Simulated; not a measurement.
# Cs4Ge2S8, r2SCAN: a self-consistent calculation at fixed positions

Program: an electronic-structure code (development build), plane waves with its own PAW datasets. The cell is a known structure type with other elements put in, at an estimated volume, with no exact symmetry. It was generated, and needn't be a real material.

## Input

Lengths are in Å, energies in eV and positions fractional. Keys for the starting density, mixing and convergence are left out.

```yaml
crystal:
  lattice:
    - [-0.01952967, 7.17626834, 0.0925717]
    - [7.58927974, -3.60765424, 0.04462798]
    - [-2.2687996, 3.48949424, -7.90794944]
  atoms:
    - { symbol: Cs, position: [0.162926, 0.042041, 0.710418] }
    - { symbol: Cs, position: [0.843233, 0.959705, 0.277635] }
    - { symbol: Cs, position: [0.415382, 0.67608, 0.841317] }
    - { symbol: Cs, position: [0.596152, 0.334099, 0.159227] }
    - { symbol: Ge, position: [0.169642, 0.621083, 0.313001] }
    - { symbol: Ge, position: [0.831966, 0.361656, 0.693145] }
    - { symbol: S, position: [0.312544, 0.89689, 0.267337] }
    - { symbol: S, position: [0.701108, 0.092583, 0.722656] }
    - { symbol: S, position: [0.127935, 0.352516, 0.11916] }
    - { symbol: S, position: [0.874594, 0.642763, 0.889709] }
    - { symbol: S, position: [0.29607, 0.63451, 0.467487] }
    - { symbol: S, position: [0.157675, 0.371327, 0.53437] }
    - { symbol: S, position: [0.670264, 0.367074, 0.536981] }
    - { symbol: S, position: [0.815986, 0.623201, 0.463761] }
kpoints:
  mp_grid: { grid: [3, 3, 3], shift: [0.5, 0.0, 0.5] }
magnetization:
  spin_polarized: false
scf:
  occupations: { method: fermi_dirac, width: 0.0156 }
  lower_state_search: "off"
hamiltonian:
  pseudopotentials: { kind: paw }
  xc: r2scan
basis:
  ecutwfc: 500
```

## Result

- Free energy: -38607.2909 eV per cell, -2757.6636 eV per atom (its zero depends on the PAW datasets)
- Energy extrapolated to zero smearing: -38607.2909 eV per cell
- Valence electrons: 112
- k-points at the start of the run: 14
- Spin: not polarised

Electrons near each atom are the smooth valence density's integral over a sphere (radii in Å: Cs 1.40, Ge 1.40, S 1.32). The spheres may overlap, only waves up to 11 Å⁻¹ are summed, and the values aren't ionic charges.

| Atom | Electrons |
|---|---|
| Cs 1 | 6.69 |
| Cs 2 | 6.68 |
| Cs 3 | 6.70 |
| Cs 4 | 6.70 |
| Ge 5 | 13.84 |
| Ge 6 | 13.55 |
| S 7 | 5.30 |
| S 8 | 5.38 |
| S 9 | 5.34 |
| S 10 | 5.29 |
| S 11 | 5.77 |
| S 12 | 5.36 |
| S 13 | 5.44 |
| S 14 | 5.33 |

Long-wave Fourier components of the smooth valence density, as its integral over the cell times exp(-iG·r), in electrons:

| h k l | d, Å | Re | Im |
|---|---|---|---|
| 0 0 1 | 7.925 | -18.7 | -0.17 |
| 0 1 0 | 7.266 | -22.8 | -0.69 |
| 0 1 -1 | 6.328 | -6.50 | -0.55 |
| 1 0 0 | 6.269 | 12.7 | 0.32 |
| 1 -1 1 | 6.215 | 13.9 | -0.79 |
| 1 -1 0 | 5.781 | -23.3 | 1.55 |
| 1 0 1 | 5.651 | -24.2 | 0.73 |
| 0 1 1 | 4.727 | 20.1 | 1.55 |
| 1 0 -1 | 4.410 | 11.2 | 0.77 |
| 1 -1 2 | 4.315 | 8.93 | -2.62 |
| 1 -2 1 | 4.140 | 8.14 | -0.24 |
| 1 1 0 | 4.122 | 12.0 | -0.41 |
| 0 1 -2 | 3.989 | 19.8 | 2.79 |
| 0 0 2 | 3.962 | -21.1 | -0.61 |

This state isn't known to be the ground state.
